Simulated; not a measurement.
# Au2Rb2I6, a composed functional: a self-consistent calculation at fixed positions

Program: an electronic-structure code (development build), plane waves with its own PAW datasets. The cell is strained, with displaced atoms. It was generated, and needn't be a real material.

## Input

Lengths are in Å, energies in eV and positions fractional. Keys for the starting density, mixing and convergence are left out.

```yaml
crystal:
  lattice:
    - [3.446569, 3.954817, 5.711535]
    - [3.341192, -3.929161, 5.754495]
    - [8.465215, 0.115912, 0.181231]
  atoms:
    - { symbol: Au, position: [0.001941, 0.000454, 0.005753] }
    - { symbol: Au, position: [0.498743, 0.499701, 0.516575] }
    - { symbol: Rb, position: [0.709971, 0.719052, 0.78667] }
    - { symbol: Rb, position: [0.254162, 0.274394, 0.252662] }
    - { symbol: I, position: [0.262057, 0.784675, 0.186253] }
    - { symbol: I, position: [0.182394, 0.749573, 0.809367] }
    - { symbol: I, position: [0.730339, 0.228734, 0.821247] }
    - { symbol: I, position: [0.799461, 0.280631, 0.158263] }
    - { symbol: I, position: [0.700172, 0.72449, 0.363774] }
    - { symbol: I, position: [0.28975, 0.288451, 0.653292] }
kpoints:
  mp_grid: { grid: [3, 3, 3], shift: [0.0, 0.5, 0.5] }
magnetization:
  spin_polarized: false
scf:
  occupations: { method: cold, width: 0.2385 }
  lower_state_search: "off"
hamiltonian:
  pseudopotentials: { kind: paw }
  xc:
    exchange: { pbe: { weight: 1.0, kappa: 0.634, mu: 0.2735 } }
    correlation: lda
basis:
  ecutwfc: 420
```

## Result

- Free energy: -78998.8209 eV per cell, -7899.8821 eV per atom (its zero depends on the PAW datasets)
- Energy extrapolated to zero smearing: -78998.8209 eV per cell
- Valence electrons: 158
- k-points at the start of the run: 14
- Spin: not polarised

Electrons near each atom are the smooth valence density's integral over a sphere (radii in Å: Au 1.40, Rb 1.40, I 1.40). The spheres may overlap, only waves up to 11 Å⁻¹ are summed, and the values aren't ionic charges.

| Atom | Electrons |
|---|---|
| Au 1 | 18.09 |
| Au 2 | 18.11 |
| Rb 3 | 7.46 |
| Rb 4 | 7.44 |
| I 5 | 15.19 |
| I 6 | 15.19 |
| I 7 | 15.16 |
| I 8 | 15.25 |
| I 9 | 15.28 |
| I 10 | 15.29 |

Long-wave Fourier components of the smooth valence density, as the integral over the cell of the density times exp(-iG·r), in electrons:

| h k l | d, Å | Re | Im |
|---|---|---|---|
| 0 0 1 | 7.190 | 9.35 | 3.12 |
| 0 1 0 | 6.504 | -6.26 | 0.19 |
| 1 0 0 | 6.432 | -2.62 | -0.28 |
| 1 1 1 | 6.372 | 13.0 | 0.23 |
| 1 0 1 | 5.821 | 47.0 | 1.72 |
| 0 1 1 | 5.676 | 45.8 | -5.34 |
| 1 1 0 | 5.659 | 47.6 | -3.07 |
| 0 1 -1 | 4.267 | 23.6 | -0.36 |
| 1 1 2 | 4.199 | 13.4 | -9.75 |
| 1 0 -1 | 4.170 | 29.9 | 5.10 |
| 1 -1 0 | 3.941 | 15.5 | -2.51 |
| 2 1 1 | 3.876 | 11.8 | 3.08 |
| 1 2 1 | 3.863 | 13.4 | -0.48 |
| 1 0 2 | 3.687 | -24.6 | 6.92 |

This state isn't known to be the ground state.
